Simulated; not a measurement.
# Pd2Si4Hg4, a composed functional: a self-consistent calculation at fixed positions

Program: an electronic-structure code (development build), plane waves with its own PAW datasets. The cell is a known structure type with other elements put in, at an estimated volume. It was generated, and needn't be a real material.

## Input

Lengths are in Å, energies in eV and positions fractional. Keys for the starting density, mixing and convergence are left out.

```yaml
crystal:
  lattice:
    - [0.0, 6.754492, 0.0]
    - [5.114349, 0.0, 0.0]
    - [2.557174, 1.688623, -5.55627]
  atoms:
    - { symbol: Pd, position: [0.0, 0.0, 0.0], spin: 1.0 }
    - { symbol: Pd, position: [0.5, 0.0, 0.0], spin: 1.0 }
    - { symbol: Si, position: [0.18135, 0.8627, 0.2746] }
    - { symbol: Si, position: [0.68135, 0.8627, 0.2746] }
    - { symbol: Si, position: [0.31865, 0.1373, 0.7254] }
    - { symbol: Si, position: [0.81865, 0.1373, 0.7254] }
    - { symbol: Hg, position: [0.17879, 0.35758, 0.28484] }
    - { symbol: Hg, position: [0.67879, 0.35758, 0.28484] }
    - { symbol: Hg, position: [0.32121, 0.64242, 0.71516] }
    - { symbol: Hg, position: [0.82121, 0.64242, 0.71516] }
kpoints:
  mp_grid: { grid: [3, 4, 3], shift: [0.5, 0.5, 0.0] }
magnetization:
  spin_polarized: true
scf:
  occupations: { method: fermi_dirac, width: 0.1072 }
hamiltonian:
  pseudopotentials: { kind: paw }
  xc: { exchange: r2scan, correlation: pbesol }
basis:
  ecutwfc: 500
```

## Result

- Free energy: -71916.8749 eV per cell, -7191.6875 eV per atom (its zero depends on the PAW datasets)
- Energy extrapolated to zero smearing: -71916.8218 eV per cell
- Valence electrons: 132
- k-points at the start of the run: 18
- Spin: collinear, with every site's spin moment under 0.01 μB

Electrons near each atom are the smooth valence density's integral over a sphere (radii in Å: Pd 1.40, Si 1.40, Hg 1.40). The spheres may overlap, only waves up to 11 Å⁻¹ are summed, and the values aren't ionic charges.

| Atom | Electrons |
|---|---|
| Pd 1 | 17.83 |
| Pd 2 | 17.83 |
| Si 3 | 3.64 |
| Si 4 | 3.64 |
| Si 5 | 3.64 |
| Si 6 | 3.64 |
| Hg 7 | 18.67 |
| Hg 8 | 18.67 |
| Hg 9 | 18.67 |
| Hg 10 | 18.67 |

Long-wave Fourier components of the smooth valence density, as its integral over the cell times exp(-iG·r), in electrons:

| h k l | d, Å | Re | Im |
|---|---|---|---|
| 0 0 1 | 5.556 | 14.8 | 0.00 |
| 0 1 0 | 4.646 | -4.65 | 0.00 |
| 0 1 1 | 4.646 | -4.66 | 0.00 |
| 2 0 0 | 3.231 | -11.8 | 0.00 |
| 2 0 1 | 3.231 | -11.8 | 0.00 |
| 0 1 2 | 3.000 | 64.8 | 0.00 |
| 0 1 -1 | 3.000 | 64.8 | 0.00 |
| 2 1 1 | 2.818 | 66.2 | 0.00 |
| 2 -1 0 | 2.818 | 66.2 | 0.00 |
| 0 0 2 | 2.778 | -23.6 | 0.00 |
| 0 2 1 | 2.557 | 65.2 | 0.00 |
| 2 1 0 | 2.513 | 10.9 | 0.00 |
| 2 1 2 | 2.513 | 10.9 | 0.00 |
| 2 -1 1 | 2.513 | 10.9 | 0.00 |

This state isn't known to be the ground state.
